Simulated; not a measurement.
# Ni4Ti2Ga2, a composed functional: a self-consistent calculation at fixed positions

Program: an electronic-structure code (development build), plane waves with its own PAW datasets. The cell is strained, with displaced atoms. It was generated, and needn't be a real material.

## Input

Lengths are in Å, energies in eV and positions fractional. Keys for the starting density, mixing and convergence are left out.

```yaml
crystal:
  lattice:
    - [-2.991927, 0.068745, 2.904194]
    - [3.138715, -0.12528, 3.050982]
    - [-0.194026, 6.002251, -0.056535]
  atoms:
    - { symbol: Ni, position: [0.99254, 0.50754, 0.257662] }
    - { symbol: Ni, position: [0.495818, 0.998758, 0.740484] }
    - { symbol: Ni, position: [0.993272, 0.484567, 0.747929] }
    - { symbol: Ni, position: [0.489626, 0.984369, 0.253761] }
    - { symbol: Ti, position: [0.981356, 0.998522, 0.512452] }
    - { symbol: Ti, position: [0.494957, 0.490871, 0.999739] }
    - { symbol: Ga, position: [0.995361, 0.024495, 0.023859] }
    - { symbol: Ga, position: [0.479806, 0.496518, 0.495433] }
kpoints:
  mp_grid: { grid: [4, 4, 3], shift: [0.0, 0.0, 0.0] }
magnetization:
  spin_polarized: false
scf:
  occupations: { method: fermi_dirac }
  lower_state_search: "off"
hamiltonian:
  pseudopotentials: { kind: paw }
  xc: { exchange: { slater: 0.8, rpw86: 0.2 }, correlation: pbesol }
basis:
  ecutwfc: 420
```

## Result

- Free energy: -35407.7009 eV per cell, -4425.9626 eV per atom (its zero depends on the PAW datasets)
- Energy extrapolated to zero smearing: -35407.5857 eV per cell
- Valence electrons: 122
- k-points at the start of the run: 26
- Spin: not polarised

Electrons near each atom are the smooth valence density's integral over a sphere (radii in Å: Ni 1.38, Ti 1.40, Ga 1.40). The spheres may overlap, only waves up to 11 Å⁻¹ are summed, and the values aren't ionic charges.

| Atom | Electrons |
|---|---|
| Ni 1 | 17.81 |
| Ni 2 | 17.77 |
| Ni 3 | 17.76 |
| Ni 4 | 17.81 |
| Ti 5 | 11.05 |
| Ti 6 | 10.96 |
| Ga 7 | 12.27 |
| Ga 8 | 12.36 |

Long-wave Fourier components of the smooth valence density, as the integral over the cell of the density times exp(-iG·r), in electrons:

| h k l | d, Å | Re | Im |
|---|---|---|---|
| 0 0 1 | 5.992 | -2.51 | -1.26 |
| 0 1 0 | 4.370 | -0.09 | -1.45 |
| 1 0 0 | 4.166 | 0.04 | -0.29 |
| 0 1 -1 | 3.631 | -0.42 | -1.45 |
| 1 0 1 | 3.472 | 3.07 | -0.23 |
| 0 1 1 | 3.438 | 6.10 | -2.32 |
| 1 0 -1 | 3.372 | 4.25 | 0.88 |
| 1 -1 0 | 3.058 | -22.0 | 2.92 |
| 0 0 2 | 2.996 | -22.1 | -3.33 |
| 1 1 0 | 2.975 | -21.7 | -2.78 |
| 1 -1 1 | 2.796 | 0.68 | -1.23 |
| 1 1 -1 | 2.682 | 1.88 | -1.44 |
| 1 -1 -1 | 2.657 | 2.75 | 0.82 |
| 1 1 1 | 2.647 | 1.76 | -3.44 |

This state isn't known to be the ground state. Spin polarisation was switched off, and a magnetic state may lie much lower.
